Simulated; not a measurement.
# Rh, BLYP: a self-consistent calculation at fixed positions

Program: an electronic-structure code (development build), plane waves with its own PAW datasets. The system is an isolated atom, molecule or cluster in a periodic box.

## Input

Lengths are in Å, energies in eV and positions fractional. Keys for the starting density, mixing and convergence are left out.

```yaml
crystal:
  lattice:
    - [11.39305, 0.0, 0.0]
    - [0.0, 11.005289, 0.0]
    - [0.0, 0.0, 10.898301]
  atoms:
    - { symbol: Rh, position: [0.5, 0.5, 0.5], spin: 3.0 }
kpoints:
  mp_grid: { grid: [1, 1, 1], shift: [0.0, 0.0, 0.0] }
magnetization:
  spin_polarized: true
scf:
  occupations: { method: fermi_dirac }
hamiltonian:
  pseudopotentials: { kind: paw }
  xc: blyp
basis:
  ecutwfc: 420
```

## Result

- Free energy: -6412.3887 eV per cell, -6412.3887 eV per atom (its zero depends on the PAW datasets)
- Energy extrapolated to zero smearing: -6412.3054 eV per cell
- Valence electrons: 17
- k-points at the start of the run: 1 (the crystal's symmetry wasn't imposed)
- Spin: collinear
- Total spin moment of the cell: about 2.4 μB

Electrons near each atom are the smooth valence density's integral over a sphere (radii in Å: Rh 1.40). The spheres may overlap, only waves up to 11 Å⁻¹ are summed, and the values aren't ionic charges. The spin moments are the program's own, from other spheres that don't overlap.

| Atom | Electrons | Spin moment, μB |
|---|---|---|
| Rh 1 | 15.62 | 2.44 |

Long-wave Fourier components of the smooth valence density, as its integral over the cell times exp(-iG·r), in electrons:

| h k l | d, Å | Re | Im |
|---|---|---|---|
| 1 0 0 | 11.393 | -16.4 | 0.00 |
| 0 1 0 | 11.005 | -16.3 | 0.00 |
| 0 0 1 | 10.898 | -16.3 | 0.00 |
| 1 1 0 | 7.915 | 15.7 | 0.00 |
| 1 -1 0 | 7.915 | 15.7 | 0.00 |
| 1 0 1 | 7.875 | 15.7 | 0.00 |
| 1 0 -1 | 7.875 | 15.7 | 0.00 |
| 0 1 1 | 7.744 | 15.7 | 0.00 |
| 0 1 -1 | 7.744 | 15.7 | 0.00 |
| 1 1 1 | 6.404 | -15.1 | 0.00 |
| 1 1 -1 | 6.404 | -15.1 | 0.00 |
| 1 -1 1 | 6.404 | -15.1 | 0.00 |
| 1 -1 -1 | 6.404 | -15.1 | 0.00 |
| 2 0 0 | 5.697 | 14.7 | 0.00 |

This state isn't known to be the ground state.
